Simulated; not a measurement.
# Br4Be2SrO6GeTe, a composed functional: a self-consistent calculation at fixed positions

Program: an electronic-structure code (development build), plane waves with its own PAW datasets. The cell is a stack of two films. It was generated, and needn't be a real material.

## Input

Lengths are in Å, energies in eV and positions fractional. Keys for the starting density, mixing and convergence are left out.

```yaml
crystal:
  lattice:
    - [6.802426, -0.014686, 0.006161]
    - [-2.007472, 4.760358, 0.037935]
    - [0.008012, 0.073608, 8.995443]
  atoms:
    - { symbol: Br, position: [0.759247, 0.837911, 0.462909] }
    - { symbol: Br, position: [0.211039, 0.572619, 0.356875] }
    - { symbol: Br, position: [0.95997, 0.940671, 0.058973] }
    - { symbol: Br, position: [0.575265, 0.254663, 0.237668] }
    - { symbol: Be, position: [0.485856, 0.957633, 0.413477] }
    - { symbol: Be, position: [0.481187, 0.454838, 0.405825] }
    - { symbol: Sr, position: [0.626448, 0.806842, 0.777682] }
    - { symbol: O, position: [0.959766, 0.171394, 0.755752] }
    - { symbol: O, position: [0.05847, 0.71181, 0.662523] }
    - { symbol: O, position: [0.823568, 0.529668, 0.899965] }
    - { symbol: O, position: [0.188066, 0.894068, 0.906618] }
    - { symbol: O, position: [0.280227, 0.449697, 0.807415] }
    - { symbol: O, position: [0.435632, 0.086663, 0.657715] }
    - { symbol: Ge, position: [0.062013, 0.519237, 0.845051] }
    - { symbol: Te, position: [0.188532, 0.089174, 0.71688] }
kpoints:
  mp_grid: { grid: [3, 4, 2], shift: [0.5, 0.0, 0.0] }
magnetization:
  spin_polarized: false
scf:
  occupations: { method: gaussian, width: 0.2323 }
  lower_state_search: "off"
hamiltonian:
  pseudopotentials: { kind: paw }
  xc: { exchange: b88, correlation: none }
total_charge: 2
basis:
  ecutwfc: 420
```

## Result

- Free energy: -29239.4830 eV per cell, -1949.2989 eV per atom (its zero depends on the PAW datasets)
- Energy extrapolated to zero smearing: -29239.4408 eV per cell
- Valence electrons: 106
- k-points at the start of the run: 14
- Spin: not polarised

Electrons near each atom are the smooth valence density's integral over a sphere (radii in Å: Br 1.40, Be 1.31, Sr 1.40, O 0.95, Ge 1.40, Te 1.40). The spheres may overlap, only waves up to 11 Å⁻¹ are summed, and the values aren't ionic charges.

| Atom | Electrons |
|---|---|
| Br 1 | 6.12 |
| Br 2 | 6.04 |
| Br 3 | 5.79 |
| Br 4 | 6.12 |
| Be 5 | 1.95 |
| Be 6 | 1.99 |
| Sr 7 | 8.06 |
| O 8 | 5.91 |
| O 9 | 5.76 |
| O 10 | 5.63 |
| O 11 | 5.71 |
| O 12 | 5.93 |
| O 13 | 5.74 |
| Ge 14 | 15.07 |
| Te 15 | 15.59 |

Long-wave Fourier components of the smooth valence density, as its integral over the cell times exp(-iG·r), in electrons:

| h k l | d, Å | Re | Im |
|---|---|---|---|
| 0 0 1 | 8.995 | 5.04 | 44.9 |
| 1 0 0 | 6.262 | 19.5 | -16.1 |
| 1 0 1 | 5.159 | 29.7 | 19.3 |
| 1 0 -1 | 5.120 | -4.03 | -18.2 |
| 1 -1 0 | 4.795 | 0.19 | -6.02 |
| 0 1 0 | 4.755 | 3.30 | 4.96 |
| 0 0 2 | 4.497 | -28.8 | 16.7 |
| 1 -1 -1 | 4.250 | -4.48 | -4.37 |
| 0 1 1 | 4.233 | -8.82 | 4.21 |
| 1 -1 1 | 4.213 | -2.52 | -1.49 |
| 0 1 -1 | 4.176 | -7.21 | -2.98 |
| 1 0 2 | 3.667 | -0.13 | 20.7 |
| 1 0 -2 | 3.639 | -1.85 | 6.24 |
| 1 -1 -2 | 3.298 | 11.4 | 5.88 |

This state isn't known to be the ground state.
